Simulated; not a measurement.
# Mg4Pt2Si2, PBE: a self-consistent calculation at fixed positions

Program: an electronic-structure code (development build), plane waves with its own PAW datasets. The cell is strained, with displaced atoms. It was generated, and needn't be a real material.

## Input

Lengths are in Å, energies in eV and positions fractional. Keys for the starting density, mixing and convergence are left out.

```yaml
crystal:
  lattice:
    - [2.231236, 3.727346, 0.033168]
    - [-2.164335, 3.688721, 0.057059]
    - [-0.047973, 0.104602, 8.611727]
  atoms:
    - { symbol: Mg, position: [0.357771, 0.32828, 0.578299] }
    - { symbol: Mg, position: [0.655763, 0.674905, 0.075134] }
    - { symbol: Mg, position: [0.347465, 0.349009, 0.907054] }
    - { symbol: Mg, position: [0.630534, 0.656145, 0.419116] }
    - { symbol: Pt, position: [0.322194, 0.366841, 0.252575] }
    - { symbol: Pt, position: [0.686827, 0.642217, 0.761727] }
    - { symbol: Si, position: [0.017046, 0.994668, 0.253544] }
    - { symbol: Si, position: [0.979169, 0.013445, 0.74082] }
kpoints:
  mp_grid: { grid: [5, 5, 2], shift: [0.0, 0.0, 0.5] }
magnetization:
  spin_polarized: false
scf:
  occupations: { method: fermi_dirac }
  lower_state_search: "off"
hamiltonian:
  pseudopotentials: { kind: paw }
  xc: pbe
basis:
  ecutwfc: 420
```

## Result

- Free energy: -34017.1370 eV per cell, -4252.1421 eV per atom (its zero depends on the PAW datasets)
- Energy extrapolated to zero smearing: -34017.0885 eV per cell
- Valence electrons: 84
- k-points at the start of the run: 25
- Spin: not polarised

Electrons near each atom are the smooth valence density's integral over a sphere (radii in Å: Mg 1.40, Pt 1.40, Si 1.40). The spheres may overlap, only waves up to 11 Å⁻¹ are summed, and the values aren't ionic charges.

| Atom | Electrons |
|---|---|
| Mg 1 | 9.08 |
| Mg 2 | 9.06 |
| Mg 3 | 9.12 |
| Mg 4 | 9.09 |
| Pt 5 | 17.15 |
| Pt 6 | 17.19 |
| Si 7 | 3.44 |
| Si 8 | 3.47 |

Long-wave Fourier components of the smooth valence density, as the integral over the cell of the density times exp(-iG·r), in electrons:

| h k l | d, Å | Re | Im |
|---|---|---|---|
| 0 0 1 | 8.609 | 0.42 | 0.73 |
| 0 0 2 | 4.305 | -15.3 | 3.44 |
| 1 0 0 | 3.811 | -26.3 | 0.06 |
| 0 1 0 | 3.751 | -29.4 | 0.60 |
| 1 1 0 | 3.707 | -18.5 | 0.70 |
| 1 0 1 | 3.488 | -10.2 | 2.26 |
| 1 0 -1 | 3.481 | 11.9 | 1.37 |
| 0 1 1 | 3.467 | -6.32 | 2.17 |
| 1 1 1 | 3.435 | 6.35 | -2.14 |
| 0 1 -1 | 3.411 | 5.17 | 2.07 |
| 1 1 -1 | 3.375 | -9.58 | 0.86 |
| 0 0 3 | 2.870 | -2.73 | 0.21 |
| 0 1 2 | 2.859 | 3.58 | -2.19 |
| 1 0 2 | 2.857 | -2.02 | -1.09 |

This state isn't known to be the ground state.
